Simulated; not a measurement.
# Sr2Zr2O6, PBEsol: a self-consistent calculation at fixed positions

Program: an electronic-structure code (development build), plane waves with its own PAW datasets. The cell is disordered. It was generated, and needn't be a real material.

## Input

Lengths are in Å, energies in eV and positions fractional. Keys for the starting density, mixing and convergence are left out.

```yaml
crystal:
  lattice:
    - [5.163262, 0.885686, 0.308961]
    - [0.811333, 5.120597, -0.037395]
    - [-0.51818, -0.354777, 5.740002]
  atoms:
    - { symbol: Sr, position: [0.870374, 0.732353, 0.416857] }
    - { symbol: Sr, position: [0.053562, 0.432361, 0.901766] }
    - { symbol: Zr, position: [0.365716, 0.824049, 0.730072] }
    - { symbol: Zr, position: [0.604285, 0.307796, 0.181205] }
    - { symbol: O, position: [0.900825, 0.956111, 0.80949] }
    - { symbol: O, position: [0.683834, 0.854257, 0.023611] }
    - { symbol: O, position: [0.077545, 0.953271, 0.06143] }
    - { symbol: O, position: [0.368739, 0.386047, 0.578951] }
    - { symbol: O, position: [0.292452, 0.749993, 0.247662] }
    - { symbol: O, position: [0.952977, 0.179155, 0.479702] }
kpoints:
  mp_grid: { grid: [4, 4, 3], shift: [0.5, 0.5, 0.5] }
magnetization:
  spin_polarized: false
scf:
  occupations: { method: fermi_dirac, width: 0.0606 }
  lower_state_search: "off"
hamiltonian:
  pseudopotentials: { kind: paw }
  xc: pbesol
basis:
  ecutwfc: 420
```

## Result

- Free energy: -18601.4984 eV per cell, -1860.1498 eV per atom (its zero depends on the PAW datasets)
- Energy extrapolated to zero smearing: -18601.4592 eV per cell
- Valence electrons: 80
- k-points at the start of the run: 24
- Spin: not polarised

Electrons near each atom are the smooth valence density's integral over a sphere (radii in Å: Sr 1.40, Zr 1.40, O 0.95). The spheres may overlap, only waves up to 11 Å⁻¹ are summed, and the values aren't ionic charges.

| Atom | Electrons |
|---|---|
| Sr 1 | 8.23 |
| Sr 2 | 8.23 |
| Zr 3 | 9.82 |
| Zr 4 | 9.82 |
| O 5 | 5.52 |
| O 6 | 5.56 |
| O 7 | 5.50 |
| O 8 | 5.46 |
| O 9 | 5.50 |
| O 10 | 5.46 |

Long-wave Fourier components of the smooth valence density, as its integral over the cell times exp(-iG·r), in electrons:

| h k l | d, Å | Re | Im |
|---|---|---|---|
| 0 0 1 | 5.754 | 4.53 | 0.01 |
| 1 0 0 | 4.971 | 5.90 | -0.39 |
| 0 1 0 | 4.899 | 5.34 | 7.90 |
| 1 1 0 | 4.226 | 10.2 | 4.34 |
| 0 1 -1 | 3.872 | 7.54 | -0.35 |
| 1 0 -1 | 3.789 | -6.26 | -0.68 |
| 1 0 1 | 3.735 | 7.60 | 5.61 |
| 0 1 1 | 3.603 | 2.73 | 5.70 |
| 1 1 -1 | 3.536 | -4.93 | 6.78 |
| 1 1 1 | 3.290 | 1.94 | -6.68 |
| 1 -1 0 | 3.039 | 2.48 | 4.11 |
| 0 0 2 | 2.877 | 0.90 | -1.61 |
| 1 -1 1 | 2.728 | -12.4 | 1.12 |
| 1 -1 -1 | 2.648 | 6.30 | -1.71 |

This state isn't known to be the ground state.
